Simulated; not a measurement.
# Ti4Fe2O8, a composed functional: a self-consistent calculation at fixed positions

Program: an electronic-structure code (development build), plane waves with its own PAW datasets. The cell is a known structure type with other elements put in, at an estimated volume. It was generated, and needn't be a real material.

## Input

Lengths are in Å, energies in eV and positions fractional. Keys for the starting density, mixing and convergence are left out.

```yaml
crystal:
  lattice:
    - [0.0, 0.0, 2.913905]
    - [0.0, -9.26949, 0.0]
    - [4.519062, 0.0, 1.456953]
  atoms:
    - { symbol: Ti, position: [0.874, 0.935, 0.252] }
    - { symbol: Ti, position: [0.126, 0.065, 0.748] }
    - { symbol: Ti, position: [0.874, 0.565, 0.252] }
    - { symbol: Ti, position: [0.126, 0.435, 0.748] }
    - { symbol: Fe, position: [0.616, 0.75, 0.768] }
    - { symbol: Fe, position: [0.384, 0.25, 0.232] }
    - { symbol: O, position: [0.5, 0.0, 0.0] }
    - { symbol: O, position: [0.5, 0.5, 0.0] }
    - { symbol: O, position: [0.94, 0.75, 0.12] }
    - { symbol: O, position: [0.06, 0.25, 0.88] }
    - { symbol: O, position: [0.764, 0.1, 0.472] }
    - { symbol: O, position: [0.236, 0.9, 0.528] }
    - { symbol: O, position: [0.764, 0.4, 0.472] }
    - { symbol: O, position: [0.236, 0.6, 0.528] }
kpoints:
  mp_grid: { grid: [6, 2, 4], shift: [0.5, 0.5, 0.5] }
magnetization:
  spin_polarized: false
scf:
  occupations: { method: fermi_dirac }
  lower_state_search: "off"
hamiltonian:
  pseudopotentials: { kind: paw }
  xc: { exchange: { b88: 0.46, rpbe: 0.54 }, correlation: pbesol }
basis:
  ecutwfc: 420
```

## Result

- Free energy: -23580.3464 eV per cell, -1684.3105 eV per atom (its zero depends on the PAW datasets)
- Energy extrapolated to zero smearing: -23580.0074 eV per cell
- Valence electrons: 128
- k-points at the start of the run: 12
- Spin: not polarised

Electrons near each atom are the smooth valence density's integral over a sphere (radii in Å: Ti 1.40, Fe 1.40, O 0.95). The spheres may overlap, only waves up to 11 Å⁻¹ are summed, and the values aren't ionic charges.

| Atom | Electrons |
|---|---|
| Ti 1 | 12.91 |
| Ti 2 | 12.91 |
| Ti 3 | 12.91 |
| Ti 4 | 12.91 |
| Fe 5 | 15.48 |
| Fe 6 | 15.48 |
| O 7 | 5.92 |
| O 8 | 5.92 |
| O 9 | 5.87 |
| O 10 | 5.87 |
| O 11 | 5.90 |
| O 12 | 5.90 |
| O 13 | 5.90 |
| O 14 | 5.90 |

Long-wave Fourier components of the smooth valence density, as its integral over the cell times exp(-iG·r), in electrons:

| h k l | d, Å | Re | Im |
|---|---|---|---|
| 0 2 0 | 4.635 | 4.98 | 0.00 |
| 0 1 1 | 4.062 | -7.06 | 0.00 |
| 0 1 -1 | 4.062 | 7.06 | 0.00 |
| 0 2 1 | 3.236 | -6.09 | 0.00 |
| 0 2 -1 | 3.236 | -6.09 | 0.00 |
| 1 0 0 | 2.773 | 3.78 | 0.00 |
| 1 0 1 | 2.773 | 3.78 | 0.00 |
| 1 1 0 | 2.657 | -15.1 | 0.00 |
| 1 1 1 | 2.657 | 15.1 | 0.00 |
| 1 -1 0 | 2.657 | 15.1 | 0.00 |
| 1 -1 1 | 2.657 | -15.1 | 0.00 |
| 0 3 1 | 2.551 | 36.4 | 0.00 |
| 0 3 -1 | 2.551 | -36.4 | 0.00 |
| 1 2 0 | 2.380 | 12.2 | 0.00 |

This state isn't known to be the ground state.
